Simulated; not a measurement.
# NpO2, PBE +U: a self-consistent calculation at fixed positions

Program: an electronic-structure code (development build), plane waves with its own PAW datasets. The cell is a known structure type with other elements put in, at an estimated volume. It was generated, and needn't be a real material.

## Input

Lengths are in Å, energies in eV and positions fractional. Keys for the starting density, mixing and convergence are left out.

```yaml
crystal:
  lattice:
    - [0.0, 2.75665977, 2.75665977]
    - [2.75665977, 0.0, 2.75665977]
    - [2.75665977, 2.75665977, 0.0]
  atoms:
    - { symbol: Np, position: [0.0, 0.0, 0.0], spin: 3.0 }
    - { symbol: O, position: [0.25, 0.25, 0.25] }
    - { symbol: O, position: [0.75, 0.75, 0.75] }
kpoints:
  mp_grid: { grid: [6, 6, 6], shift: [0.0, 0.0, 0.0] }
magnetization:
  spin_polarized: true
scf:
  occupations: { method: gaussian, width: 0.0975 }
hamiltonian:
  pseudopotentials: { kind: paw }
  xc: pbe
  hubbard:
    projectors: all-electron-ortho-atomic
    sites: [{ species: Np, l: f, u_eff: 4.05 }]
basis:
  ecutwfc: 420
```

## Result

- Free energy: -15702.3401 eV per cell, -5234.1134 eV per atom (its zero depends on the PAW datasets)
- Energy extrapolated to zero smearing: -15702.3401 eV per cell
- Valence electrons: 27
- k-points at the start of the run: 112 (the crystal's symmetry wasn't imposed)
- Spin: collinear
- Total spin moment of the cell: about 3.0 μB

Electrons near each atom are the smooth valence density's integral over a sphere (radii in Å: Np 1.40, O 0.95). The spheres may overlap, only waves up to 11 Å⁻¹ are summed, and the values aren't ionic charges. The spin moments are the program's own, from other spheres that don't overlap.

| Atom | Electrons | Spin moment, μB |
|---|---|---|
| Np 1 | 11.95 | 2.73 |
| O 2 | 5.72 | -0.03 |
| O 3 | 5.72 | -0.03 |

Eigenvalues of the Hubbard occupation matrices (spin up; spin down):

- Np 1 5f: 0.06 0.06 0.06 0.14 1.00 1.00 1.00; 0.03 0.03 0.03 0.04 0.04 0.04 0.11

Long-wave Fourier components of the smooth valence density, as the integral over the cell of the density times exp(-iG·r), in electrons:

| h k l | d, Å | Re | Im |
|---|---|---|---|
| 0 0 1 | 3.183 | 7.04 | 0.00 |
| 0 1 0 | 3.183 | 7.04 | 0.00 |
| 1 0 0 | 3.183 | 7.04 | 0.00 |
| 1 1 1 | 3.183 | 7.04 | 0.00 |
| 0 1 1 | 2.757 | -2.92 | 0.00 |
| 1 0 1 | 2.757 | -2.92 | 0.00 |
| 1 1 0 | 2.757 | -2.92 | 0.00 |
| 1 2 1 | 1.949 | 8.51 | 0.00 |
| 2 1 1 | 1.949 | 8.51 | 0.00 |
| 0 1 -1 | 1.949 | 8.51 | 0.00 |
| 1 0 -1 | 1.949 | 8.51 | 0.00 |
| 1 1 2 | 1.949 | 8.51 | 0.00 |
| 1 -1 0 | 1.949 | 8.51 | 0.00 |
| 0 1 2 | 1.662 | 1.46 | 0.00 |

This state isn't known to be the ground state. An open f shell has many self-consistent states, and a run often ends in a higher one.
